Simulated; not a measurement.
# Be2Tm2Sb2, PBE: a self-consistent calculation at fixed positions

Program: an electronic-structure code (development build), plane waves with its own PAW datasets. The cell is a known structure type with other elements put in, then strained and with its atoms displaced. It was generated, and needn't be a real material.

## Input

Lengths are in Å, energies in eV and positions fractional. Keys for the starting density, mixing and convergence are left out.

```yaml
crystal:
  lattice:
    - [4.591062, 0.077992, 0.039514]
    - [-2.227988, 3.957287, -0.013077]
    - [0.064103, 0.012513, 7.323827]
  atoms:
    - { symbol: Be, position: [0.311769, 0.64751, 0.006705] }
    - { symbol: Be, position: [0.650418, 0.386349, 0.493214] }
    - { symbol: Tm, position: [0.013681, 0.055914, 0.177139] }
    - { symbol: Tm, position: [0.013672, 0.999522, 0.654595] }
    - { symbol: Sb, position: [0.368085, 0.669998, 0.397347] }
    - { symbol: Sb, position: [0.652496, 0.353796, 0.880549] }
kpoints:
  mp_grid: { grid: [5, 5, 3], shift: [0.0, 0.0, 0.5] }
magnetization:
  spin_polarized: false
scf:
  occupations: { method: fermi_dirac }
  lower_state_search: "off"
hamiltonian:
  pseudopotentials: { kind: paw }
  xc: pbe
basis:
  ecutwfc: 420
```

## Result

- Free energy: -38978.4402 eV per cell, -6496.4067 eV per atom (its zero depends on the PAW datasets)
- Energy extrapolated to zero smearing: -38978.1347 eV per cell
- Valence electrons: 80
- k-points at the start of the run: 38
- Spin: not polarised

Electrons near each atom are the smooth valence density's integral over a sphere (radii in Å: Be 1.31, Tm 1.40, Sb 1.40). The spheres may overlap, only waves up to 11 Å⁻¹ are summed, and the values aren't ionic charges.

| Atom | Electrons |
|---|---|
| Be 1 | 1.56 |
| Be 2 | 1.71 |
| Tm 3 | 20.93 |
| Tm 4 | 20.94 |
| Sb 5 | 13.25 |
| Sb 6 | 13.14 |

Long-wave Fourier components of the smooth valence density, as its integral over the cell times exp(-iG·r), in electrons:

| h k l | d, Å | Re | Im |
|---|---|---|---|
| 0 0 1 | 7.323 | -3.53 | -0.57 |
| 1 0 0 | 4.038 | 21.7 | -2.37 |
| 0 1 0 | 3.994 | 22.0 | -5.18 |
| 1 -1 0 | 3.922 | 28.1 | 2.91 |
| 0 0 2 | 3.662 | -11.7 | -9.97 |
| 1 0 1 | 3.562 | -11.0 | 9.74 |
| 1 0 -1 | 3.512 | 9.47 | 11.8 |
| 0 1 1 | 3.511 | 2.33 | -15.9 |
| 0 1 -1 | 3.502 | -8.37 | -12.9 |
| 1 -1 1 | 3.477 | 15.1 | -11.1 |
| 1 -1 -1 | 3.438 | -19.6 | -9.29 |
| 1 0 2 | 2.735 | -19.9 | -35.7 |
| 0 1 2 | 2.703 | -20.1 | -28.8 |
| 0 1 -2 | 2.695 | -11.4 | 38.0 |

This state isn't known to be the ground state.
